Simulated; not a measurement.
# MnSe, LDA with spin-orbit coupling: a self-consistent calculation at fixed positions

Program: an electronic-structure code (development build), plane waves with its own PAW datasets. The cell is a known structure type with other elements put in, then strained and with its atoms displaced. It was generated, and needn't be a real material.

## Input

Lengths are in Å, energies in eV and positions fractional. Keys for the starting density, mixing and convergence are left out.

```yaml
crystal:
  lattice:
    - [-0.018499, 2.490932, 2.480655]
    - [2.472844, -0.014496, 2.476652]
    - [2.457404, 2.471489, 0.000944]
  atoms:
    - { symbol: Mn, position: [0.502016, 0.495208, 0.494071] }
    - { symbol: Se, position: [0.002952, 0.015874, 0.987136] }
kpoints:
  mp_grid: { grid: [6, 6, 6], shift: [0.0, 0.0, 0.0] }
magnetization:
  noncollinear: true
  spin_orbit: true
scf:
  occupations: { method: fermi_dirac }
hamiltonian:
  pseudopotentials: { kind: paw_fr }
  xc: lda
basis:
  ecutwfc: 420
```

## Result

- Free energy: -9224.1636 eV per cell, -4612.0818 eV per atom (its zero depends on the PAW datasets)
- Energy extrapolated to zero smearing: -9224.0681 eV per cell
- Valence electrons: 31
- k-points at the start of the run: 112
- Spin: spinor wavefunctions, with every site's spin moment under 0.01 μB

Electrons near each atom are the smooth valence density's integral over a sphere (radii in Å: Mn 1.40, Se 1.40). The spheres may overlap, only waves up to 11 Å⁻¹ are summed, and the values aren't ionic charges.

| Atom | Electrons |
|---|---|
| Mn 1 | 14.69 |
| Se 2 | 15.33 |

Long-wave Fourier components of the smooth valence density, as its integral over the cell times exp(-iG·r), in electrons:

| h k l | d, Å | Re | Im |
|---|---|---|---|
| 1 0 0 | 2.880 | 0.40 | -0.07 |
| 0 1 0 | 2.874 | 0.35 | -1.39 |
| 1 1 1 | 2.852 | 0.40 | -0.97 |
| 0 0 1 | 2.850 | 0.36 | 0.48 |
| 1 0 1 | 2.488 | 18.6 | 0.81 |
| 1 1 0 | 2.478 | 18.5 | -0.94 |
| 0 1 1 | 2.474 | 18.5 | 0.44 |
| 1 -1 0 | 1.767 | 13.4 | 0.27 |
| 2 1 1 | 1.758 | 13.3 | -0.10 |
| 0 1 -1 | 1.754 | 13.2 | -1.26 |
| 1 0 -1 | 1.752 | 13.2 | -0.99 |
| 1 2 1 | 1.750 | 13.2 | -0.37 |
| 1 1 2 | 1.743 | 13.1 | 0.89 |
| 2 0 1 | 1.506 | 0.39 | 0.17 |

A later search on this cell and these settings reached a lower state, so the state above isn't the ground state.
